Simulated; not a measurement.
# Tm2Ti2O6, PBE: a self-consistent calculation at fixed positions

Program: an electronic-structure code (development build), plane waves with its own PAW datasets. The cell is a known structure type with other elements put in, at an estimated volume. It was generated, and needn't be a real material.

## Input

Lengths are in Å, energies in eV and positions fractional. Keys for the starting density, mixing and convergence are left out.

```yaml
crystal:
  lattice:
    - [2.74614345, 4.75645544, 0.0]
    - [-2.74614345, 4.75645544, 0.0]
    - [0.0, -3.17097029, 5.08830086]
  atoms:
    - { symbol: Tm, position: [0.36002, 0.36002, 0.08006] }
    - { symbol: Tm, position: [0.63998, 0.63998, 0.91994] }
    - { symbol: Ti, position: [0.14758, 0.14758, 0.44274] }
    - { symbol: Ti, position: [0.85242, 0.85242, 0.55726] }
    - { symbol: O, position: [0.56283, 0.95603, 0.73179] }
    - { symbol: O, position: [0.21293, 0.56283, 0.73179] }
    - { symbol: O, position: [0.95603, 0.21293, 0.73179] }
    - { symbol: O, position: [0.43717, 0.04397, 0.26821] }
    - { symbol: O, position: [0.78707, 0.43717, 0.26821] }
    - { symbol: O, position: [0.04397, 0.78707, 0.26821] }
kpoints:
  mp_grid: { grid: [4, 4, 4], shift: [0.0, 0.0, 0.5] }
magnetization:
  spin_polarized: true
scf:
  occupations: { method: fermi_dirac }
hamiltonian:
  pseudopotentials: { kind: paw }
  xc: pbe
basis:
  ecutwfc: 420
```

## Result

- Free energy: -34242.9490 eV per cell, -3424.2949 eV per atom (its zero depends on the PAW datasets)
- Energy extrapolated to zero smearing: -34242.6936 eV per cell
- Valence electrons: 106
- k-points at the start of the run: 12
- Spin: collinear
- Total spin moment of the cell: about 2.0 μB

Electrons near each atom are the smooth valence density's integral over a sphere (radii in Å: Tm 1.40, Ti 1.40, O 0.95). The spheres may overlap, only waves up to 11 Å⁻¹ are summed, and the values aren't ionic charges. The spin moments are the program's own, from other spheres that don't overlap.

| Atom | Electrons | Spin moment, μB |
|---|---|---|
| Tm 1 | 20.99 | 1.42 |
| Tm 2 | 20.99 | 1.42 |
| Ti 3 | 11.18 | -0.30 |
| Ti 4 | 11.18 | -0.30 |
| O 5 | 5.69 | 0.01 |
| O 6 | 5.69 | 0.01 |
| O 7 | 5.69 | 0.01 |
| O 8 | 5.69 | 0.01 |
| O 9 | 5.69 | 0.01 |
| O 10 | 5.69 | 0.01 |

Long-wave Fourier components of the smooth valence density, as its integral over the cell times exp(-iG·r), in electrons:

| h k l | d, Å | Re | Im |
|---|---|---|---|
| 0 0 1 | 5.088 | 12.5 | 0.00 |
| 0 1 0 | 4.541 | -10.1 | 0.00 |
| 1 0 0 | 4.541 | -10.1 | 0.00 |
| 1 1 -1 | 4.541 | -10.1 | 0.00 |
| 1 1 0 | 4.037 | -15.2 | 0.00 |
| 0 1 -1 | 4.037 | -15.2 | 0.00 |
| 1 0 -1 | 4.037 | -15.2 | 0.00 |
| 0 1 1 | 2.977 | -38.7 | 0.00 |
| 1 0 1 | 2.977 | -38.7 | 0.00 |
| 1 1 -2 | 2.977 | -38.7 | 0.00 |
| 1 -1 0 | 2.746 | 31.3 | 0.00 |
| 1 2 -1 | 2.746 | 31.3 | 0.00 |
| 2 1 -1 | 2.746 | 31.3 | 0.00 |
| 0 1 -2 | 2.569 | 6.38 | 0.00 |

This state isn't known to be the ground state. An open f shell has many self-consistent states, and a run often ends in a higher one.
